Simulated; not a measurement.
# Gd8O8, PBE: a self-consistent calculation at fixed positions

Program: an electronic-structure code (development build), plane waves with its own PAW datasets. The cell is strained, with displaced atoms. It was generated, and needn't be a real material.

## Input

Lengths are in Å, energies in eV and positions fractional. Keys for the starting density, mixing and convergence are left out.

```yaml
crystal:
  lattice:
    - [-0.001157, 5.618746, 5.551345]
    - [5.541449, 0.058837, 5.491351]
    - [5.584637, 5.601941, 0.015648]
  atoms:
    - { symbol: Gd, position: [0.014283, 0.009387, 0.01891] }
    - { symbol: Gd, position: [0.038633, 0.988178, 0.463299] }
    - { symbol: Gd, position: [0.018539, 0.493425, 0.969916] }
    - { symbol: Gd, position: [0.981722, 0.511518, 0.500988] }
    - { symbol: Gd, position: [0.496097, 0.993238, 0.012933] }
    - { symbol: Gd, position: [0.51323, 0.997721, 0.46869] }
    - { symbol: Gd, position: [0.480662, 0.532727, 0.002604] }
    - { symbol: Gd, position: [0.500858, 0.485906, 0.482664] }
    - { symbol: O, position: [0.129765, 0.121706, 0.108111] }
    - { symbol: O, position: [0.120593, 0.13953, 0.632297] }
    - { symbol: O, position: [0.142803, 0.622249, 0.102191] }
    - { symbol: O, position: [0.174848, 0.593992, 0.59972] }
    - { symbol: O, position: [0.604726, 0.102235, 0.154345] }
    - { symbol: O, position: [0.620765, 0.121228, 0.631627] }
    - { symbol: O, position: [0.600995, 0.651444, 0.144164] }
    - { symbol: O, position: [0.621896, 0.62637, 0.619744] }
kpoints:
  mp_grid: { grid: [3, 3, 3], shift: [0.5, 0.5, 0.5] }
magnetization:
  spin_polarized: false
scf:
  occupations: { method: fermi_dirac }
  lower_state_search: "off"
hamiltonian:
  pseudopotentials: { kind: paw }
  xc: pbe
basis:
  ecutwfc: 420
```

## Result

- Free energy: -79164.0931 eV per cell, -4947.7558 eV per atom (its zero depends on the PAW datasets)
- Energy extrapolated to zero smearing: -79160.8607 eV per cell
- Valence electrons: 192
- k-points at the start of the run: 14
- Spin: not polarised

Electrons near each atom are the smooth valence density's integral over a sphere (radii in Å: Gd 1.40, O 0.95). The spheres may overlap, only waves up to 11 Å⁻¹ are summed, and the values aren't ionic charges.

| Atom | Electrons |
|---|---|
| Gd 1 | 16.01 |
| Gd 2 | 15.84 |
| Gd 3 | 15.85 |
| Gd 4 | 15.86 |
| Gd 5 | 15.98 |
| Gd 6 | 16.04 |
| Gd 7 | 15.90 |
| Gd 8 | 16.06 |
| O 9 | 5.74 |
| O 10 | 5.56 |
| O 11 | 5.61 |
| O 12 | 5.67 |
| O 13 | 5.67 |
| O 14 | 5.56 |
| O 15 | 5.66 |
| O 16 | 5.60 |

Long-wave Fourier components of the smooth valence density, as its integral over the cell times exp(-iG·r), in electrons:

| h k l | d, Å | Re | Im |
|---|---|---|---|
| 1 0 0 | 6.442 | -3.82 | -8.91 |
| 1 1 1 | 6.439 | -0.49 | -8.41 |
| 0 0 1 | 6.415 | -0.49 | -9.17 |
| 0 1 0 | 6.349 | 0.72 | 3.55 |
| 1 0 1 | 5.580 | 1.62 | -1.01 |
| 0 1 1 | 5.563 | 5.40 | -9.15 |
| 1 1 0 | 5.513 | -1.38 | -4.49 |
| 1 1 2 | 3.955 | -0.68 | -3.86 |
| 2 1 1 | 3.949 | -0.44 | 0.56 |
| 1 0 -1 | 3.932 | 1.36 | -10.0 |
| 1 -1 0 | 3.925 | -0.59 | 5.04 |
| 1 2 1 | 3.900 | -1.27 | 3.94 |
| 0 1 -1 | 3.895 | 0.19 | 11.8 |
| 2 1 2 | 3.378 | -1.27 | -10.5 |

This state isn't known to be the ground state.
